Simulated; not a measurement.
# CN2OH4, PBE: a self-consistent calculation at fixed positions

Program: an electronic-structure code (development build), plane waves with its own PAW datasets. The system is an isolated atom, molecule or cluster in a periodic box.

## Input

Lengths are in Å, energies in eV and positions fractional. Keys for the starting density, mixing and convergence are left out.

```yaml
crystal:
  lattice:
    - [8.610863, 0.0, 0.0]
    - [0.0, 10.92538, 0.0]
    - [0.0, 0.0, 9.776575]
  atoms:
    - { symbol: C, position: [0.516971581, 0.606143743, 0.494489982] }
    - { symbol: "N", position: [0.544384168, 0.496610316, 0.427312256] }
    - { symbol: "N", position: [0.454880864, 0.380913672, 0.4513995] }
    - { symbol: O, position: [0.557671851, 0.328280512, 0.550656752] }
    - { symbol: H, position: [0.583480883, 0.671719488, 0.462128866] }
    - { symbol: H, position: [0.416519117, 0.581541893, 0.577378027] }
    - { symbol: H, position: [0.470488237, 0.329831191, 0.366855376] }
    - { symbol: H, position: [0.506895475, 0.343422257, 0.633144624] }
kpoints:
  mp_grid: { grid: [1, 1, 1], shift: [0.0, 0.0, 0.0] }
magnetization:
  spin_polarized: false
scf:
  occupations: { method: gaussian, width: 0.0222 }
  lower_state_search: "off"
hamiltonian:
  pseudopotentials: { kind: paw }
  xc: pbe
basis:
  ecutwfc: 420
```

## Result

- Free energy: -1645.1035 eV per cell, -205.6379 eV per atom (its zero depends on the PAW datasets)
- Energy extrapolated to zero smearing: -1645.1035 eV per cell
- Valence electrons: 24
- k-points at the start of the run: 1
- Spin: not polarised

Electrons near each atom are the smooth valence density's integral over a sphere (radii in Å: C 1.06, N 1.02, O 0.95, H 0.66). The spheres may overlap, only waves up to 11 Å⁻¹ are summed, and the values aren't ionic charges.

| Atom | Electrons |
|---|---|
| C 1 | 4.45 |
| N 2 | 5.11 |
| N 3 | 5.37 |
| O 4 | 5.94 |
| H 5 | 1.02 |
| H 6 | 0.72 |
| H 7 | 0.99 |
| H 8 | 1.16 |

Long-wave Fourier components of the smooth valence density, as its integral over the cell times exp(-iG·r), in electrons:

| h k l | d, Å | Re | Im |
|---|---|---|---|
| 0 1 0 | 10.925 | -16.5 | -6.55 |
| 0 0 1 | 9.777 | -21.3 | -1.74 |
| 1 0 0 | 8.611 | -21.5 | 2.40 |
| 0 1 1 | 7.285 | 15.2 | 7.81 |
| 0 1 -1 | 7.285 | 14.0 | 3.46 |
| 1 1 0 | 6.763 | 15.3 | 4.47 |
| 1 -1 0 | 6.763 | 14.3 | -7.32 |
| 1 0 1 | 6.462 | 18.8 | -0.57 |
| 1 0 -1 | 6.462 | 19.4 | -3.76 |
| 1 1 1 | 5.562 | -14.3 | -4.71 |
| 1 1 -1 | 5.562 | -12.9 | -2.92 |
| 1 -1 1 | 5.562 | -12.3 | 3.23 |
| 1 -1 -1 | 5.562 | -13.1 | 9.37 |
| 0 2 0 | 5.463 | 1.89 | 5.81 |

This state isn't known to be the ground state.
